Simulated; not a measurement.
# H8Ga2Na2, RPBE: a self-consistent calculation at fixed positions

Program: an electronic-structure code (development build), plane waves with its own PAW datasets. The cell is a crystal's, with a point defect. It was generated, and needn't be a real material.

## Input

Lengths are in Å, energies in eV and positions fractional. Keys for the starting density, mixing and convergence are left out.

```yaml
crystal:
  lattice:
    - [3.552242, 3.221026, -0.022872]
    - [3.560294, -3.229783, -0.071882]
    - [0.095046, -0.053473, -7.246504]
  atoms:
    - { symbol: H, position: [0.164241, 0.206471, 0.754598] }
    - { symbol: H, position: [0.822889, 0.798958, 0.250446] }
    - { symbol: H, position: [0.188957, 0.180651, 0.248857] }
    - { symbol: H, position: [0.810253, 0.817299, 0.750498] }
    - { symbol: Ga, position: [0.677166, 0.301704, 0.58656] }
    - { symbol: H, position: [0.292097, 0.692398, 0.075336] }
    - { symbol: H, position: [0.308569, 0.70247, 0.425808] }
    - { symbol: H, position: [0.684003, 0.319678, 0.925327] }
    - { symbol: Na, position: [0.342835, 0.665, 0.747831] }
    - { symbol: Na, position: [0.646862, 0.353578, 0.257518] }
    - { symbol: Ga, position: [0.846592, 0.169665, 0.760173] }
    - { symbol: H, position: [0.165808, 0.844434, 0.247243] }
kpoints:
  mp_grid: { grid: [4, 4, 3], shift: [0.5, 0.0, 0.0] }
magnetization:
  spin_polarized: false
scf:
  occupations: { method: fermi_dirac }
  lower_state_search: "off"
hamiltonian:
  pseudopotentials: { kind: paw }
  xc: rpbe
basis:
  ecutwfc: 420
```

## Result

- Free energy: -10665.8936 eV per cell, -888.8245 eV per atom (its zero depends on the PAW datasets)
- Energy extrapolated to zero smearing: -10665.8487 eV per cell
- Valence electrons: 52
- k-points at the start of the run: 24
- Spin: not polarised

Electrons near each atom are the smooth valence density's integral over a sphere (radii in Å: H 0.66, Ga 1.40, Na 1.40). The spheres may overlap, only waves up to 11 Å⁻¹ are summed, and the values aren't ionic charges.

| Atom | Electrons |
|---|---|
| H 1 | 0.68 |
| H 2 | 0.53 |
| H 3 | 0.53 |
| H 4 | 0.63 |
| Ga 5 | 14.01 |
| H 6 | 0.55 |
| H 7 | 0.52 |
| H 8 | 0.66 |
| Na 9 | 8.31 |
| Na 10 | 8.31 |
| Ga 11 | 14.72 |
| H 12 | 0.43 |

Long-wave Fourier components of the smooth valence density, as the integral over the cell of the density times exp(-iG·r), in electrons:

| h k l | d, Å | Re | Im |
|---|---|---|---|
| 0 0 1 | 7.244 | -9.08 | 16.6 |
| 0 1 0 | 4.783 | -6.04 | -17.8 |
| 1 0 0 | 4.772 | -6.44 | 16.9 |
| 0 1 1 | 4.045 | 6.88 | 11.0 |
| 1 0 1 | 3.998 | 1.12 | -3.30 |
| 1 0 -1 | 3.973 | 7.45 | -10.7 |
| 0 1 -1 | 3.939 | -0.70 | 3.65 |
| 0 0 2 | 3.622 | -21.9 | -6.46 |
| 1 1 0 | 3.555 | 34.4 | -0.15 |
| 1 1 1 | 3.225 | -6.53 | 12.4 |
| 1 -1 0 | 3.225 | -14.6 | 1.43 |
| 1 1 -1 | 3.159 | -7.67 | -14.3 |
| 1 -1 -1 | 2.963 | 22.1 | 13.6 |
| 1 -1 1 | 2.930 | -12.5 | -2.47 |

This state isn't known to be the ground state.
